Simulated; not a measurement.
# CoSe4SCu2, r2SCAN: a self-consistent calculation at fixed positions

Program: an electronic-structure code (development build), plane waves with its own PAW datasets. The cell is a slab in vacuum. It was generated, and needn't be a real material.

## Input

Lengths are in Å, energies in eV and positions fractional. Keys for the starting density, mixing and convergence are left out.

```yaml
crystal:
  lattice:
    - [5.730703, 0.0, 0.0]
    - [-2.730396, 9.966144, 0.0]
    - [0.0, 0.0, 19.73632639]
  atoms:
    - { symbol: Co, position: [0.934153, 0.861181, 0.46383136] }
    - { symbol: Se, position: [0.95872, 0.434065, 0.52640544] }
    - { symbol: Se, position: [0.810659, 0.054413, 0.49369616] }
    - { symbol: Se, position: [0.606548, 0.672052, 0.43729361] }
    - { symbol: Se, position: [0.140483, 0.814554, 0.56932208] }
    - { symbol: S, position: [0.304785, 0.625639, 0.53308162] }
    - { symbol: Cu, position: [0.124257, 0.236875, 0.51127711] }
    - { symbol: Cu, position: [0.738337, 0.471948, 0.43067792] }
kpoints:
  mp_grid: { grid: [3, 2, 1], shift: [0.0, 0.5, 0.0] }
magnetization:
  spin_polarized: false
scf:
  occupations: { method: cold, width: 0.1225 }
  lower_state_search: "off"
hamiltonian:
  pseudopotentials: { kind: paw }
  xc: r2scan
efield:
  axis: 3
  dipole_correction: true
  amplitude: -0.256
basis:
  ecutwfc: 500
```

## Result

- Free energy: -41206.4065 eV per cell, -5150.8008 eV per atom (its zero depends on the PAW datasets)
- Energy extrapolated to zero smearing: -41206.4028 eV per cell
- Valence electrons: 125
- k-points at the start of the run: 3
- Spin: not polarised

Electrons near each atom are the smooth valence density's integral over a sphere (radii in Å: Co 1.39, Se 1.40, S 1.32, Cu 1.40). The spheres may overlap, only waves up to 11 Å⁻¹ are summed, and the values aren't ionic charges.

| Atom | Electrons |
|---|---|
| Co 1 | 16.22 |
| Se 2 | 14.92 |
| Se 3 | 14.96 |
| Se 4 | 14.94 |
| Se 5 | 14.75 |
| S 6 | 5.06 |
| Cu 7 | 18.26 |
| Cu 8 | 18.23 |

Long-wave Fourier components of the smooth valence density, as its integral over the cell times exp(-iG·r), in electrons:

| h k l | d, Å | Re | Im |
|---|---|---|---|
| 0 0 1 | 19.736 | -118 | -6.46 |
| 0 1 0 | 9.966 | -10.5 | 11.3 |
| 0 0 2 | 9.868 | 100 | 11.6 |
| 0 1 1 | 8.896 | 10.8 | -1.89 |
| 0 1 -1 | 8.896 | 6.79 | -15.7 |
| 0 1 2 | 7.012 | -8.32 | -9.65 |
| 0 1 -2 | 7.012 | 0.39 | 13.5 |
| 0 0 3 | 6.579 | -74.9 | -14.5 |
| 1 0 0 | 5.527 | 40.3 | 21.6 |
| 0 1 3 | 5.490 | 4.48 | 20.0 |
| 0 1 -3 | 5.490 | -10.0 | -4.91 |
| 1 -1 0 | 5.487 | 16.1 | 1.08 |
| 1 0 1 | 5.322 | -21.5 | -12.2 |
| 1 0 -1 | 5.322 | -57.5 | -28.0 |

This state isn't known to be the ground state.
